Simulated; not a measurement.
# MnBr2, a composed functional: a self-consistent calculation at fixed positions

Program: an electronic-structure code (development build), plane waves with its own PAW datasets. The cell is strained, with displaced atoms. It was generated, and needn't be a real material.

## Input

Lengths are in Å, energies in eV and positions fractional. Keys for the starting density, mixing and convergence are left out.

```yaml
crystal:
  lattice:
    - [3.78686, -0.06633, 0.017988]
    - [-1.950874, 3.267642, 0.041376]
    - [0.029147, 0.094247, 6.324043]
  atoms:
    - { symbol: Mn, position: [0.989736, 0.99574, 0.985439], spin: 4.5 }
    - { symbol: Br, position: [0.366753, 0.714479, 0.27332], spin: 0.0 }
    - { symbol: Br, position: [0.701921, 0.336129, 0.758646], spin: 0.0 }
kpoints:
  mp_grid: { grid: [3, 3, 2], shift: [0, 0, 0] }
magnetization:
  spin_polarized: true
scf:
  occupations: { method: fermi_dirac }
hamiltonian:
  pseudopotentials: { kind: paw }
  xc:
    exchange: pbe
    correlation: pbe
    exx: { coeff: 0.167, omega: 0.135 }
basis:
  ecutwfc: 420
```

## Result

The hybrid ran on the mesh above. Its free energy and density were then corrected to a 6×6×3 mesh, by adding the change that a PBE run showed between the two meshes.

- Free energy: -9470.1965 eV per cell, -3156.7322 eV per atom (its zero depends on the PAW datasets)
- Valence electrons: 29
- k-points at the start of the run: 10
- Spin: collinear
- Total spin moment of the cell: about 5.0 μB

Electrons near each atom are the smooth valence density's integral over a sphere (radii in Å: Mn 1.40, Br 1.40). The spheres may overlap, only waves up to 11 Å⁻¹ are summed, and the values aren't ionic charges. The spin moments are the program's own, from other spheres that don't overlap.

| Atom | Electrons | Spin moment, μB |
|---|---|---|
| Mn 1 | 13.82 | 4.43 |
| Br 2 | 6.09 | 0.09 |
| Br 3 | 6.18 | 0.09 |

Long-wave Fourier components of the smooth valence density, as its integral over the cell times exp(-iG·r), in electrons:

| h k l | d, Å | Re | Im |
|---|---|---|---|
| 0 0 1 | 6.322 | 12.8 | 1.19 |
| 1 -1 0 | 3.318 | 6.62 | 0.66 |
| 0 1 0 | 3.232 | 8.32 | 0.67 |
| 1 0 0 | 3.217 | 7.52 | 1.39 |
| 0 0 2 | 3.161 | 4.26 | 3.21 |
| 1 -1 -1 | 2.946 | 5.93 | -0.73 |
| 1 -1 1 | 2.930 | 14.4 | 0.63 |
| 0 1 1 | 2.914 | 15.0 | -0.10 |
| 1 0 1 | 2.895 | 5.64 | 3.02 |
| 0 1 -1 | 2.842 | 5.26 | -0.36 |
| 1 0 -1 | 2.840 | 14.5 | -0.79 |
| 1 -1 -2 | 2.296 | 10.4 | -0.97 |
| 0 1 2 | 2.295 | 9.27 | 1.53 |
| 1 0 2 | 2.282 | 9.67 | 1.50 |

This state isn't known to be the ground state.
